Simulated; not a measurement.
# Cs2S, PBE: a self-consistent calculation at fixed positions

Program: an electronic-structure code (development build), plane waves with its own PAW datasets. The cell is a known structure type with other elements put in, then strained and with its atoms displaced. It was generated, and needn't be a real material.

## Input

Lengths are in Å, energies in eV and positions fractional. Keys for the starting density, mixing and convergence are left out.

```yaml
crystal:
  lattice:
    - [0.047924, 4.184372, 4.200487]
    - [4.248623, -0.029152, 4.277563]
    - [4.169671, 4.182496, 0.0498]
  atoms:
    - { symbol: Cs, position: [0.23796, 0.243164, 0.261697] }
    - { symbol: Cs, position: [0.742578, 0.752394, 0.744679] }
    - { symbol: S, position: [0.997046, 0.004773, 0.009407] }
kpoints:
  mp_grid: { grid: [4, 4, 4], shift: [0.5, 0.5, 0.0] }
magnetization:
  spin_polarized: false
scf:
  occupations: { method: cold, width: 0.1937 }
  lower_state_search: "off"
hamiltonian:
  pseudopotentials: { kind: paw }
  xc: pbe
basis:
  ecutwfc: 420
```

## Result

- Free energy: -12246.6313 eV per cell, -4082.2104 eV per atom (its zero depends on the PAW datasets)
- Energy extrapolated to zero smearing: -12246.6313 eV per cell
- Valence electrons: 24
- k-points at the start of the run: 32
- Spin: not polarised

Electrons near each atom are the smooth valence density's integral over a sphere (radii in Å: Cs 1.40, S 1.32). The spheres may overlap, only waves up to 11 Å⁻¹ are summed, and the values aren't ionic charges.

| Atom | Electrons |
|---|---|
| Cs 1 | 6.69 |
| Cs 2 | 6.69 |
| S 3 | 5.18 |

Long-wave Fourier components of the smooth valence density, as its integral over the cell times exp(-iG·r), in electrons:

| h k l | d, Å | Re | Im |
|---|---|---|---|
| 0 1 0 | 4.920 | 5.21 | -0.14 |
| 1 1 1 | 4.875 | 4.96 | -0.34 |
| 1 0 0 | 4.801 | 4.98 | 0.10 |
| 0 0 1 | 4.798 | 4.21 | -0.27 |
| 1 1 0 | 4.213 | -5.66 | -0.79 |
| 1 0 1 | 4.198 | -5.66 | -0.57 |
| 0 1 1 | 4.184 | -5.67 | -0.31 |
| 1 2 1 | 3.014 | 8.65 | 0.15 |
| 0 1 -1 | 2.983 | 8.47 | 0.28 |
| 1 -1 0 | 2.974 | 8.43 | 0.40 |
| 2 1 1 | 2.964 | 8.33 | 0.54 |
| 1 1 2 | 2.953 | 8.27 | -0.13 |
| 1 0 -1 | 2.925 | 8.10 | 0.65 |
| 1 2 0 | 2.565 | 1.50 | -0.10 |

This state isn't known to be the ground state.
